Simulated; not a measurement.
# Ti8C4S4, PBE: a self-consistent calculation at fixed positions

Program: an electronic-structure code (development build), plane waves with its own PAW datasets. The cell is a slab in vacuum. It was generated, and needn't be a real material.

## Input

Lengths are in Å, energies in eV and positions fractional. Keys for the starting density, mixing and convergence are left out.

```yaml
crystal:
  lattice:
    - [11.366996, 0.0, 0.0]
    - [0.002508, 3.252058, 0.0]
    - [0.0, 0.0, 13.940792]
  atoms:
    - { symbol: Ti, position: [0.095266, 0.626198, 0.111188] }
    - { symbol: Ti, position: [0.106646, 0.123952, 0.302114] }
    - { symbol: Ti, position: [0.587993, 0.107227, 0.174386] }
    - { symbol: Ti, position: [0.593905, 0.582761, 0.355585] }
    - { symbol: Ti, position: [0.395751, 0.64975, 0.101293] }
    - { symbol: Ti, position: [0.388603, 0.092944, 0.294622] }
    - { symbol: Ti, position: [0.90829, 0.13822, 0.183071] }
    - { symbol: Ti, position: [0.913504, 0.56106, 0.376303] }
    - { symbol: C, position: [0.983622, 0.07757, 0.024016] }
    - { symbol: C, position: [0.991066, 0.625932, 0.22315] }
    - { symbol: C, position: [0.50614, 0.13298, 0.039963] }
    - { symbol: C, position: [0.498857, 0.639068, 0.228279] }
    - { symbol: S, position: [0.257541, 0.118046, 0.15955] }
    - { symbol: S, position: [0.251916, 0.632396, 0.379135] }
    - { symbol: S, position: [0.762718, 0.560237, 0.121086] }
    - { symbol: S, position: [0.744969, 0.081312, 0.28558] }
kpoints:
  mp_grid: { grid: [2, 6, 1], shift: [0.5, 0.0, 0.0] }
magnetization:
  spin_polarized: false
scf:
  occupations: { method: fermi_dirac }
  lower_state_search: "off"
hamiltonian:
  pseudopotentials: { kind: paw }
  xc: pbe
basis:
  ecutwfc: 420
```

## Result

- Free energy: -24610.9158 eV per cell, -1538.1822 eV per atom (its zero depends on the PAW datasets)
- Energy extrapolated to zero smearing: -24610.6755 eV per cell
- Valence electrons: 136
- k-points at the start of the run: 6
- Spin: not polarised

Electrons near each atom are the smooth valence density's integral over a sphere (radii in Å: Ti 1.40, C 1.06, S 1.32). The spheres may overlap, only waves up to 11 Å⁻¹ are summed, and the values aren't ionic charges.

| Atom | Electrons |
|---|---|
| Ti 1 | 11.15 |
| Ti 2 | 10.91 |
| Ti 3 | 11.51 |
| Ti 4 | 10.88 |
| Ti 5 | 11.23 |
| Ti 6 | 11.09 |
| Ti 7 | 11.72 |
| Ti 8 | 10.63 |
| C 9 | 3.21 |
| C 10 | 4.05 |
| C 11 | 3.44 |
| C 12 | 4.01 |
| S 13 | 5.65 |
| S 14 | 5.37 |
| S 15 | 5.36 |
| S 16 | 5.55 |

Long-wave Fourier components of the smooth valence density, as the integral over the cell of the density times exp(-iG·r), in electrons:

| h k l | d, Å | Re | Im |
|---|---|---|---|
| 0 0 1 | 13.941 | 16.8 | -103 |
| 1 0 0 | 11.367 | 0.65 | -2.64 |
| 1 0 1 | 8.810 | -2.56 | -3.91 |
| 1 0 -1 | 8.810 | -0.83 | -4.50 |
| 0 0 2 | 6.970 | -35.2 | -11.5 |
| 1 0 2 | 5.942 | -1.70 | -0.83 |
| 1 0 -2 | 5.942 | 4.56 | -3.95 |
| 2 0 0 | 5.684 | 22.8 | 2.17 |
| 2 0 1 | 5.263 | 8.62 | -13.8 |
| 2 0 -1 | 5.263 | 7.67 | 16.5 |
| 0 0 3 | 4.647 | 4.71 | -13.1 |
| 2 0 2 | 4.405 | -1.33 | -2.41 |
| 2 0 -2 | 4.405 | -4.63 | 6.44 |
| 1 0 3 | 4.301 | -4.69 | -5.71 |

This state isn't known to be the ground state.
